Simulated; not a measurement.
# SmBa2SbO6, PBE +U: a self-consistent calculation at fixed positions

Program: an electronic-structure code (development build), plane waves with its own PAW datasets. The cell matches entry 1535910 of the Crystallography Open Database, at 0.987 times its volume per atom.

## Input

Lengths are in Å, energies in eV and positions fractional. Keys for the starting density, mixing and convergence are left out.

```yaml
crystal:
  lattice:
    - [0.0, 4.23252372, 4.23252372]
    - [4.23252372, 0.0, 4.23252372]
    - [4.23252372, 4.23252372, 0.0]
  atoms:
    - { symbol: Sm, position: [0.5, 0.5, 0.5] }
    - { symbol: Ba, position: [0.25, 0.25, 0.25] }
    - { symbol: Ba, position: [0.75, 0.75, 0.75] }
    - { symbol: Sb, position: [0.0, 0.0, 0.0] }
    - { symbol: O, position: [0.765, 0.235, 0.235] }
    - { symbol: O, position: [0.235, 0.765, 0.235] }
    - { symbol: O, position: [0.235, 0.765, 0.765] }
    - { symbol: O, position: [0.765, 0.235, 0.765] }
    - { symbol: O, position: [0.235, 0.235, 0.765] }
    - { symbol: O, position: [0.765, 0.765, 0.235] }
kpoints:
  mp_grid: { grid: [4, 4, 4], shift: [0.0, 0.0, 0.0] }
magnetization:
  spin_polarized: true
scf:
  occupations: { method: methfessel_paxton, width: 0.0538 }
hamiltonian:
  pseudopotentials: { kind: paw }
  xc: pbe
  hubbard:
    projectors: all-electron-ortho-atomic
    sites: [{ species: Sm, l: f, u_eff: 4.58 }]
basis:
  ecutwfc: 420
```

## Result

- Free energy: -30042.3178 eV per cell, -3004.2318 eV per atom (its zero depends on the PAW datasets)
- Energy extrapolated to zero smearing: -30042.3178 eV per cell
- Valence electrons: 87
- k-points at the start of the run: 36 (the crystal's symmetry wasn't imposed)
- Spin: collinear
- Total spin moment of the cell: about 5.0 μB

Electrons near each atom are the smooth valence density's integral over a sphere (radii in Å: Sm 1.40, Ba 1.40, Sb 1.40, O 0.95). The spheres may overlap, only waves up to 11 Å⁻¹ are summed, and the values aren't ionic charges. The spin moments are the program's own, from other spheres that don't overlap.

| Atom | Electrons | Spin moment, μB |
|---|---|---|
| Sm 1 | 13.94 | 4.84 |
| Ba 2 | 7.36 | 0.00 |
| Ba 3 | 7.36 | 0.00 |
| Sb 4 | 14.00 | 0.00 |
| O 5 | 5.73 | -0.01 |
| O 6 | 5.73 | -0.01 |
| O 7 | 5.73 | -0.01 |
| O 8 | 5.73 | -0.01 |
| O 9 | 5.73 | -0.01 |
| O 10 | 5.73 | -0.01 |

Eigenvalues of the Hubbard occupation matrices (spin up; spin down):

- Sm 1 4f: 0.04 0.04 1.00 1.00 1.00 1.00 1.00; 0.00 0.01 0.01 0.01 0.02 0.02 0.02

Long-wave Fourier components of the smooth valence density, as its integral over the cell times exp(-iG·r), in electrons:

| h k l | d, Å | Re | Im |
|---|---|---|---|
| 0 0 1 | 4.887 | 2.61 | 0.00 |
| 0 1 0 | 4.887 | 2.61 | 0.00 |
| 1 0 0 | 4.887 | 2.61 | 0.00 |
| 1 1 1 | 4.887 | 2.61 | 0.00 |
| 0 1 1 | 4.232 | 21.9 | 0.00 |
| 1 0 1 | 4.232 | 21.9 | 0.00 |
| 1 1 0 | 4.232 | 21.9 | 0.00 |
| 0 1 -1 | 2.993 | 15.3 | 0.00 |
| 1 0 -1 | 2.993 | 15.3 | 0.00 |
| 1 1 2 | 2.993 | 15.3 | 0.00 |
| 1 2 1 | 2.993 | 15.3 | 0.00 |
| 1 -1 0 | 2.993 | 15.3 | 0.00 |
| 2 1 1 | 2.993 | 15.3 | 0.00 |
| 1 1 -1 | 2.552 | -0.38 | 0.00 |

This state isn't known to be the ground state. An open f shell has many self-consistent states, and a run often ends in a higher one.
